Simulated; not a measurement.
# NNd, PBE: a self-consistent calculation at fixed positions

Program: an electronic-structure code (development build), plane waves with its own PAW datasets. The cell is strained, with displaced atoms. It was generated, and needn't be a real material.

## Input

Lengths are in Å, energies in eV and positions fractional. Keys for the starting density, mixing and convergence are left out.

```yaml
crystal:
  lattice:
    - [-0.020561, 2.55612, 2.538563]
    - [2.545768, -0.025416, 2.543418]
    - [2.548916, 2.564124, -0.028564]
  atoms:
    - { symbol: "N", position: [0.011595, 0.003528, 0.014175] }
    - { symbol: Nd, position: [0.564711, 0.488169, 0.479802] }
kpoints:
  mp_grid: { grid: [6, 6, 6], shift: [0.5, 0.5, 0.5] }
magnetization:
  spin_polarized: false
scf:
  occupations: { method: fermi_dirac }
  lower_state_search: "off"
hamiltonian:
  pseudopotentials: { kind: paw }
  xc: pbe
basis:
  ecutwfc: 420
```

## Result

- Free energy: -7716.3206 eV per cell, -3858.1603 eV per atom (its zero depends on the PAW datasets)
- Energy extrapolated to zero smearing: -7716.0688 eV per cell
- Valence electrons: 19
- k-points at the start of the run: 108
- Spin: not polarised

Electrons near each atom are the smooth valence density's integral over a sphere (radii in Å: N 1.02, Nd 1.40). The spheres may overlap, only waves up to 11 Å⁻¹ are summed, and the values aren't ionic charges.

| Atom | Electrons |
|---|---|
| N 1 | 4.73 |
| Nd 2 | 11.58 |

Long-wave Fourier components of the smooth valence density, as its integral over the cell times exp(-iG·r), in electrons:

| h k l | d, Å | Re | Im |
|---|---|---|---|
| 0 0 1 | 2.974 | -2.97 | -1.13 |
| 0 1 0 | 2.968 | -2.98 | -0.56 |
| 1 0 0 | 2.961 | -2.47 | 2.30 |
| 1 1 1 | 2.929 | -2.86 | 0.67 |
| 1 0 1 | 2.573 | 7.99 | -1.92 |
| 0 1 1 | 2.558 | 8.03 | 0.68 |
| 1 1 0 | 2.555 | 7.85 | -1.95 |
| 0 1 -1 | 1.825 | 4.02 | -0.01 |
| 1 -1 0 | 1.820 | 3.73 | -1.16 |
| 1 0 -1 | 1.816 | 3.65 | -1.15 |
| 1 1 2 | 1.808 | 3.84 | -0.62 |
| 2 1 1 | 1.801 | 3.41 | -1.70 |
| 1 2 1 | 1.799 | 3.80 | -0.62 |
| 1 -1 1 | 1.557 | -0.08 | 0.28 |

This state isn't known to be the ground state.
